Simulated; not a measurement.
# BPd3Ga, a composed functional: a self-consistent calculation at fixed positions

Program: an electronic-structure code (development build), plane waves with its own PAW datasets. The cell is a known structure type with other elements put in, at an estimated volume. It was generated, and needn't be a real material.

## Input

Lengths are in Å, energies in eV and positions fractional. Keys for the starting density, mixing and convergence are left out.

```yaml
crystal:
  lattice:
    - [3.93468726, 0.0, 0.0]
    - [0.0, 3.93468726, 0.0]
    - [0.0, 0.0, 3.93468726]
  atoms:
    - { symbol: B, position: [0.5, 0.5, 0.5] }
    - { symbol: Pd, position: [0.0, 0.5, 0.5] }
    - { symbol: Pd, position: [0.5, 0.0, 0.5] }
    - { symbol: Pd, position: [0.5, 0.5, 0.0] }
    - { symbol: Ga, position: [0.0, 0.0, 0.0] }
kpoints:
  mp_grid: { grid: [5, 5, 5], shift: [0.0, 0.0, 0.0] }
magnetization:
  spin_polarized: false
scf:
  occupations: { method: fermi_dirac }
  lower_state_search: "off"
hamiltonian:
  pseudopotentials: { kind: paw }
  xc: { exchange: slater, correlation: lda }
basis:
  ecutwfc: 420
```

## Result

- Free energy: -24391.1468 eV per cell, -4878.2294 eV per atom (its zero depends on the PAW datasets)
- Energy extrapolated to zero smearing: -24391.0990 eV per cell
- Valence electrons: 70
- k-points at the start of the run: 10
- Spin: not polarised

Electrons near each atom are the smooth valence density's integral over a sphere (radii in Å: B 1.15, Pd 1.40, Ga 1.40). The spheres may overlap, only waves up to 11 Å⁻¹ are summed, and the values aren't ionic charges.

| Atom | Electrons |
|---|---|
| B 1 | 4.10 |
| Pd 2 | 17.88 |
| Pd 3 | 17.88 |
| Pd 4 | 17.88 |
| Ga 5 | 12.05 |

Long-wave Fourier components of the smooth valence density, as its integral over the cell times exp(-iG·r), in electrons:

| h k l | d, Å | Re | Im |
|---|---|---|---|
| 0 0 1 | 3.935 | -5.43 | 0.00 |
| 0 1 0 | 3.935 | -5.43 | 0.00 |
| 1 0 0 | 3.935 | -5.43 | 0.00 |
| 0 1 1 | 2.782 | -1.05 | 0.00 |
| 0 1 -1 | 2.782 | -1.05 | 0.00 |
| 1 0 1 | 2.782 | -1.05 | 0.00 |
| 1 0 -1 | 2.782 | -1.05 | 0.00 |
| 1 1 0 | 2.782 | -1.05 | 0.00 |
| 1 -1 0 | 2.782 | -1.05 | 0.00 |
| 1 1 1 | 2.272 | 33.1 | 0.00 |
| 1 1 -1 | 2.272 | 33.1 | 0.00 |
| 1 -1 1 | 2.272 | 33.1 | 0.00 |
| 1 -1 -1 | 2.272 | 33.1 | 0.00 |
| 0 0 2 | 1.967 | 28.9 | 0.00 |

This state isn't known to be the ground state.
